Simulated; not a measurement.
# F6AuO2TbBPd3, r2SCAN: a self-consistent calculation at fixed positions

Program: an electronic-structure code (development build), plane waves with its own PAW datasets. The cell is a stack of two films. It was generated, and needn't be a real material.

## Input

Lengths are in Å, energies in eV and positions fractional. Keys for the starting density, mixing and convergence are left out.

```yaml
crystal:
  lattice:
    - [4.629479, -0.07094, 0.035735]
    - [-0.456796, -4.369497, 0.066293]
    - [0.078328, -0.156531, 10.110307]
  atoms:
    - { symbol: F, position: [0.734015, 0.738013, 0.24457] }
    - { symbol: F, position: [0.282613, 0.598496, 0.036634] }
    - { symbol: F, position: [0.811872, 0.938242, 0.54482] }
    - { symbol: F, position: [0.003222, 0.350503, 0.315902] }
    - { symbol: Au, position: [0.911373, 0.641517, 0.432698] }
    - { symbol: O, position: [0.430791, 0.19551, 0.169984] }
    - { symbol: O, position: [0.591102, 0.114993, 0.112932] }
    - { symbol: F, position: [0.244987, 0.867799, 0.383337] }
    - { symbol: F, position: [0.566714, 0.417371, 0.48542] }
    - { symbol: Tb, position: [0.114272, 0.084425, 0.874102] }
    - { symbol: B, position: [0.610868, 0.578087, 0.69921] }
    - { symbol: Pd, position: [0.114604, 0.590006, 0.704805] }
    - { symbol: Pd, position: [0.624595, 0.60592, 0.875393] }
    - { symbol: Pd, position: [0.616393, 0.093351, 0.701373] }
kpoints:
  mp_grid: { grid: [4, 4, 2], shift: [0.0, 0.0, 0.5] }
magnetization:
  spin_polarized: false
scf:
  occupations: { method: fermi_dirac }
  lower_state_search: standard
hamiltonian:
  pseudopotentials: { kind: paw }
  xc: r2scan
basis:
  ecutwfc: 500
```

## Result

- Free energy: -50208.3922 eV per cell, -3586.3137 eV per atom (its zero depends on the PAW datasets)
- Energy extrapolated to zero smearing: -50208.2335 eV per cell
- Valence electrons: 149
- k-points at the start of the run: 16
- Spin: not polarised

Electrons near each atom are the smooth valence density's integral over a sphere (radii in Å: F 0.96, Au 1.40, O 0.95, Tb 1.40, B 1.15, Pd 1.40). The spheres may overlap, only waves up to 11 Å⁻¹ are summed, and the values aren't ionic charges.

| Atom | Electrons |
|---|---|
| F 1 | 6.63 |
| F 2 | 6.65 |
| F 3 | 6.87 |
| F 4 | 6.75 |
| Au 5 | 18.97 |
| O 6 | 6.54 |
| O 7 | 6.57 |
| F 8 | 6.77 |
| F 9 | 6.75 |
| Tb 10 | 16.76 |
| B 11 | 3.16 |
| Pd 12 | 17.35 |
| Pd 13 | 17.57 |
| Pd 14 | 17.55 |

Long-wave Fourier components of the smooth valence density, as its integral over the cell times exp(-iG·r), in electrons:

| h k l | d, Å | Re | Im |
|---|---|---|---|
| 0 0 1 | 10.106 | -9.82 | 26.0 |
| 0 0 2 | 5.053 | -12.0 | 20.3 |
| 1 0 0 | 4.611 | 4.32 | 12.6 |
| 0 1 0 | 4.374 | -9.54 | 14.5 |
| 1 0 1 | 4.225 | -15.4 | -17.8 |
| 1 0 -1 | 4.166 | -16.3 | -11.9 |
| 0 1 1 | 4.061 | 7.17 | -7.14 |
| 0 1 -1 | 3.970 | 4.48 | -13.1 |
| 1 0 2 | 3.438 | 3.75 | 20.0 |
| 1 0 -2 | 3.375 | -0.64 | -18.6 |
| 0 0 3 | 3.369 | -4.96 | -13.0 |
| 0 1 2 | 3.360 | -18.0 | -1.52 |
| 1 -1 0 | 3.325 | -0.95 | -12.0 |
| 0 1 -2 | 3.257 | 6.35 | 16.5 |

This state isn't known to be the ground state.
